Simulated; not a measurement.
# Ge4Pt4Se4, PBE with spin-orbit coupling: a self-consistent calculation at fixed positions

Program: an electronic-structure code (development build), plane waves with its own PAW datasets. The cell is strained, with displaced atoms. It was generated, and needn't be a real material.

## Input

Lengths are in Å, energies in eV and positions fractional. Keys for the starting density, mixing and convergence are left out.

```yaml
crystal:
  lattice:
    - [6.039497, -0.127731, 0.09103]
    - [-0.128941, 5.92509, 0.095644]
    - [0.090682, 0.094383, 5.966302]
  atoms:
    - { symbol: Ge, position: [0.369857, 0.130239, 0.62071] }
    - { symbol: Ge, position: [0.614597, 0.890684, 0.117079] }
    - { symbol: Ge, position: [0.124039, 0.109716, 0.089974] }
    - { symbol: Ge, position: [0.868326, 0.848705, 0.651458] }
    - { symbol: Pt, position: [0.009194, 0.73316, 0.98594] }
    - { symbol: Pt, position: [0.005039, 0.26014, 0.475754] }
    - { symbol: Pt, position: [0.475987, 0.718247, 0.517296] }
    - { symbol: Pt, position: [0.543654, 0.26068, 0.012564] }
    - { symbol: Se, position: [0.606329, 0.367134, 0.394245] }
    - { symbol: Se, position: [0.390249, 0.637719, 0.878383] }
    - { symbol: Se, position: [0.898411, 0.386081, 0.882932] }
    - { symbol: Se, position: [0.125436, 0.61181, 0.374327] }
kpoints:
  mp_grid: { grid: [3, 3, 3], shift: [0.0, 0.5, 0.0] }
magnetization:
  noncollinear: true
  spin_orbit: true
scf:
  occupations: { method: fermi_dirac, width: 0.0792 }
hamiltonian:
  pseudopotentials: { kind: paw_fr }
  xc: pbe
basis:
  ecutwfc: 420
```

## Result

- Free energy: -89290.1627 eV per cell, -7440.8469 eV per atom (its zero depends on the PAW datasets)
- Energy extrapolated to zero smearing: -89290.1562 eV per cell
- Valence electrons: 192
- k-points at the start of the run: 14
- Spin: spinor wavefunctions, with every site's spin moment under 0.01 μB

Electrons near each atom are the smooth valence density's integral over a sphere (radii in Å: Ge 1.40, Pt 1.40, Se 1.40). The spheres may overlap, only waves up to 11 Å⁻¹ are summed, and the values aren't ionic charges.

| Atom | Electrons |
|---|---|
| Ge 1 | 13.04 |
| Ge 2 | 13.12 |
| Ge 3 | 13.04 |
| Ge 4 | 13.09 |
| Pt 5 | 17.48 |
| Pt 6 | 17.26 |
| Pt 7 | 17.42 |
| Pt 8 | 17.31 |
| Se 9 | 15.40 |
| Se 10 | 15.51 |
| Se 11 | 15.57 |
| Se 12 | 15.52 |

Long-wave Fourier components of the smooth valence density, as the integral over the cell of the density times exp(-iG·r), in electrons:

| h k l | d, Å | Re | Im |
|---|---|---|---|
| 1 0 0 | 6.033 | -0.52 | -1.82 |
| 0 0 1 | 5.962 | 3.20 | 3.63 |
| 0 1 0 | 5.919 | -12.1 | 0.81 |
| 1 -1 0 | 4.320 | -8.13 | 0.06 |
| 1 0 1 | 4.309 | 3.21 | 6.22 |
| 0 1 1 | 4.271 | -1.70 | 2.39 |
| 1 0 -1 | 4.176 | 4.94 | 4.45 |
| 1 1 0 | 4.136 | 5.05 | 0.45 |
| 0 1 -1 | 4.133 | 13.8 | 2.49 |
| 1 -1 -1 | 3.501 | -4.60 | -20.0 |
| 1 -1 1 | 3.496 | -4.72 | -10.7 |
| 1 1 1 | 3.471 | 4.80 | 10.4 |
| 1 1 -1 | 3.329 | -3.76 | 14.3 |
| 2 0 0 | 3.017 | 49.1 | -4.77 |

This state isn't known to be the ground state.
